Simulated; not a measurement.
# Cs2Ni2Cl6, a composed functional: a self-consistent calculation at fixed positions

Program: an electronic-structure code (development build), plane waves with its own PAW datasets. The cell matches entry 2007344 of the Crystallography Open Database, at 1.018 times its volume per atom.

## Input

Lengths are in Å, energies in eV and positions fractional. Keys for the starting density, mixing and convergence are left out.

```yaml
crystal:
  lattice:
    - [7.21428935, 0.0, 0.0]
    - [-3.60714468, 6.24775969, 0.0]
    - [0.0, 0.0, 5.97988229]
  atoms:
    - { symbol: Cs, position: [0.3333, 0.6667, 0.75] }
    - { symbol: Cs, position: [0.6666, 0.3333, 0.25] }
    - { symbol: Ni, position: [0.0, 0.0, 0.0] }
    - { symbol: Ni, position: [0.0, 0.0, 0.5] }
    - { symbol: Cl, position: [0.15346, 0.30692, 0.25] }
    - { symbol: Cl, position: [0.84654, 0.15346, 0.75] }
    - { symbol: Cl, position: [0.69308, 0.84654, 0.25] }
    - { symbol: Cl, position: [0.84654, 0.69308, 0.75] }
    - { symbol: Cl, position: [0.15346, 0.84654, 0.25] }
    - { symbol: Cl, position: [0.30692, 0.15346, 0.75] }
kpoints:
  mp_grid: { grid: [3, 3, 3], shift: [0.0, 0.0, 0.0] }
magnetization:
  spin_polarized: false
scf:
  occupations: { method: fermi_dirac, width: 0.0321 }
  lower_state_search: "off"
hamiltonian:
  pseudopotentials: { kind: paw }
  xc: { exchange: { rpw86: 0.23, b88: 0.77 }, correlation: pbe }
basis:
  ecutwfc: 420
```

## Result

- Free energy: -29633.7279 eV per cell, -2963.3728 eV per atom (its zero depends on the PAW datasets)
- Energy extrapolated to zero smearing: -29633.6943 eV per cell
- Valence electrons: 96
- k-points at the start of the run: 8
- Spin: not polarised

Electrons near each atom are the smooth valence density's integral over a sphere (radii in Å: Cs 1.40, Ni 1.38, Cl 1.28). The spheres may overlap, only waves up to 11 Å⁻¹ are summed, and the values aren't ionic charges.

| Atom | Electrons |
|---|---|
| Cs 1 | 6.70 |
| Cs 2 | 6.70 |
| Ni 3 | 17.35 |
| Ni 4 | 17.35 |
| Cl 5 | 6.22 |
| Cl 6 | 6.22 |
| Cl 7 | 6.22 |
| Cl 8 | 6.22 |
| Cl 9 | 6.22 |
| Cl 10 | 6.22 |

Long-wave Fourier components of the smooth valence density, as its integral over the cell times exp(-iG·r), in electrons:

| h k l | d, Å | Re | Im |
|---|---|---|---|
| 0 1 0 | 6.248 | 36.0 | 0.00 |
| 1 0 0 | 6.248 | 36.0 | 0.00 |
| 1 -1 0 | 6.248 | 36.0 | 0.00 |
| 0 1 1 | 4.320 | -1.67 | 0.00 |
| 0 1 -1 | 4.320 | 1.67 | 0.00 |
| 1 0 1 | 4.320 | 1.67 | 0.00 |
| 1 0 -1 | 4.320 | -1.67 | 0.00 |
| 1 -1 1 | 4.320 | -1.67 | 0.00 |
| 1 -1 -1 | 4.320 | 1.67 | 0.00 |
| 1 1 0 | 3.607 | 28.9 | 0.00 |
| 1 -2 0 | 3.607 | 28.9 | 0.00 |
| 2 -1 0 | 3.607 | 28.9 | 0.01 |
| 0 2 0 | 3.124 | 13.4 | 0.00 |
| 2 0 0 | 3.124 | 13.4 | 0.00 |

This state isn't known to be the ground state.
